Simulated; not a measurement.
# WC, r2SCAN: a self-consistent calculation at fixed positions

Program: an electronic-structure code (development build), plane waves with its own PAW datasets. The cell matches entry 2100660 of the Crystallography Open Database, at 1.012 times its volume per atom.

## Input

Lengths are in Å, energies in eV and positions fractional. Keys for the starting density, mixing and convergence are left out.

```yaml
crystal:
  lattice:
    - [2.90059226, 0.0, 0.0]
    - [-1.45029613, 2.5119892, 0.0]
    - [0.0, 0.0, 2.83834348]
  atoms:
    - { symbol: W, position: [0.0, 0.0, 0.0] }
    - { symbol: C, position: [0.6667, 0.3333, 0.5] }
kpoints:
  mp_grid: { grid: [7, 7, 6], shift: [0.0, 0.0, 0.5] }
magnetization:
  spin_polarized: false
scf:
  occupations: { method: fermi_dirac }
  lower_state_search: "off"
hamiltonian:
  pseudopotentials: { kind: paw }
  xc: r2scan
basis:
  ecutwfc: 500
```

## Result

- Free energy: -10649.3290 eV per cell, -5324.6645 eV per atom (its zero depends on the PAW datasets)
- Energy extrapolated to zero smearing: -10649.3247 eV per cell
- Valence electrons: 18
- k-points at the start of the run: 48
- Spin: not polarised

Electrons near each atom are the smooth valence density's integral over a sphere (radii in Å: W 1.40, C 1.06). The spheres may overlap, only waves up to 11 Å⁻¹ are summed, and the values aren't ionic charges.

| Atom | Electrons |
|---|---|
| W 1 | 13.00 |
| C 2 | 4.12 |

Long-wave Fourier components of the smooth valence density, as its integral over the cell times exp(-iG·r), in electrons:

| h k l | d, Å | Re | Im |
|---|---|---|---|
| 0 0 1 | 2.838 | 4.62 | 0.00 |
| 0 1 0 | 2.512 | 4.84 | -1.62 |
| 1 0 0 | 2.512 | 4.84 | 1.62 |
| 1 -1 0 | 2.512 | 4.84 | -1.62 |
| 0 1 1 | 1.881 | 3.91 | 0.93 |
| 0 1 -1 | 1.881 | 3.91 | 0.93 |
| 1 0 1 | 1.881 | 3.91 | -0.93 |
| 1 0 -1 | 1.881 | 3.91 | -0.93 |
| 1 -1 1 | 1.881 | 3.91 | 0.93 |
| 1 -1 -1 | 1.881 | 3.91 | 0.93 |
| 1 1 0 | 1.450 | 2.04 | 0.00 |
| 1 -2 0 | 1.450 | 2.04 | 0.00 |
| 2 -1 0 | 1.450 | 2.04 | 0.00 |
| 0 0 2 | 1.419 | 1.86 | 0.00 |

This state isn't known to be the ground state.
